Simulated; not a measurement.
# Nd4Ge2Zn9, a composed functional: a self-consistent calculation at fixed positions

Program: an electronic-structure code (development build), plane waves with its own PAW datasets. The cell is a crystal's, with a point defect. It was generated, and needn't be a real material.

## Input

Lengths are in Å, energies in eV and positions fractional. Keys for the starting density, mixing and convergence are left out.

```yaml
crystal:
  lattice:
    - [4.500733, 0.025105, -0.008703]
    - [2.20379, -8.380875, -0.051056]
    - [0.017734, -0.051293, -9.233015]
  atoms:
    - { symbol: Nd, position: [0.806695, 0.406159, 0.756019] }
    - { symbol: Nd, position: [0.196221, 0.5905, 0.256222] }
    - { symbol: Nd, position: [0.960486, 0.01141, 0.0084] }
    - { symbol: Nd, position: [0.00192, 0.998793, 0.500598] }
    - { symbol: Ge, position: [0.450094, 0.109924, 0.751556] }
    - { symbol: Ge, position: [0.549156, 0.877924, 0.248915] }
    - { symbol: Zn, position: [0.791059, 0.373515, 0.392382] }
    - { symbol: Zn, position: [0.784085, 0.371691, 0.116347] }
    - { symbol: Zn, position: [0.181487, 0.61619, 0.606289] }
    - { symbol: Zn, position: [0.349171, 0.29798, 0.984769] }
    - { symbol: Zn, position: [0.666899, 0.695064, 0.483242] }
    - { symbol: Zn, position: [0.663904, 0.673075, 0.021465] }
    - { symbol: Zn, position: [0.354598, 0.318344, 0.511634] }
    - { symbol: Zn, position: [0.611144, 0.794977, 0.748577] }
    - { symbol: Zn, position: [0.386801, 0.2091, 0.247023] }
kpoints:
  mp_grid: { grid: [4, 2, 2], shift: [0.0, 0.0, 0.5] }
magnetization:
  spin_polarized: false
scf:
  occupations: { method: fermi_dirac }
  lower_state_search: standard
hamiltonian:
  pseudopotentials: { kind: paw }
  xc: { exchange: r2scan, correlation: pbe }
basis:
  ecutwfc: 500
```

## Result

- Free energy: -67900.5438 eV per cell, -4526.7029 eV per atom (its zero depends on the PAW datasets)
- Energy extrapolated to zero smearing: -67899.7811 eV per cell
- Valence electrons: 192
- k-points at the start of the run: 8
- Spin: not polarised

Electrons near each atom are the smooth valence density's integral over a sphere (radii in Å: Nd 1.40, Ge 1.40, Zn 1.40). The spheres may overlap, only waves up to 11 Å⁻¹ are summed, and the values aren't ionic charges.

| Atom | Electrons |
|---|---|
| Nd 1 | 11.43 |
| Nd 2 | 11.50 |
| Nd 3 | 11.40 |
| Nd 4 | 11.35 |
| Ge 5 | 12.88 |
| Ge 6 | 12.89 |
| Zn 7 | 11.32 |
| Zn 8 | 11.35 |
| Zn 9 | 11.23 |
| Zn 10 | 11.30 |
| Zn 11 | 11.32 |
| Zn 12 | 11.11 |
| Zn 13 | 11.32 |
| Zn 14 | 11.12 |
| Zn 15 | 11.18 |

Long-wave Fourier components of the smooth valence density, as its integral over the cell times exp(-iG·r), in electrons:

| h k l | d, Å | Re | Im |
|---|---|---|---|
| 0 0 1 | 9.232 | -9.20 | -9.17 |
| 0 1 0 | 8.393 | -11.8 | -9.54 |
| 0 1 1 | 6.245 | 4.58 | -2.61 |
| 0 1 -1 | 6.176 | 9.10 | -14.0 |
| 0 0 2 | 4.616 | 1.46 | -10.2 |
| 1 0 0 | 4.359 | -25.7 | 13.6 |
| 1 1 0 | 4.335 | -23.5 | -5.85 |
| 0 2 0 | 4.196 | -16.3 | 8.17 |
| 0 1 2 | 4.064 | -1.15 | 2.91 |
| 0 1 -2 | 4.026 | -14.9 | -7.84 |
| 1 0 1 | 3.943 | -4.84 | 8.51 |
| 1 0 -1 | 3.940 | -3.09 | 9.56 |
| 1 1 1 | 3.934 | -3.43 | -12.7 |
| 1 1 -1 | 3.914 | -1.63 | -2.08 |

This state isn't known to be the ground state.
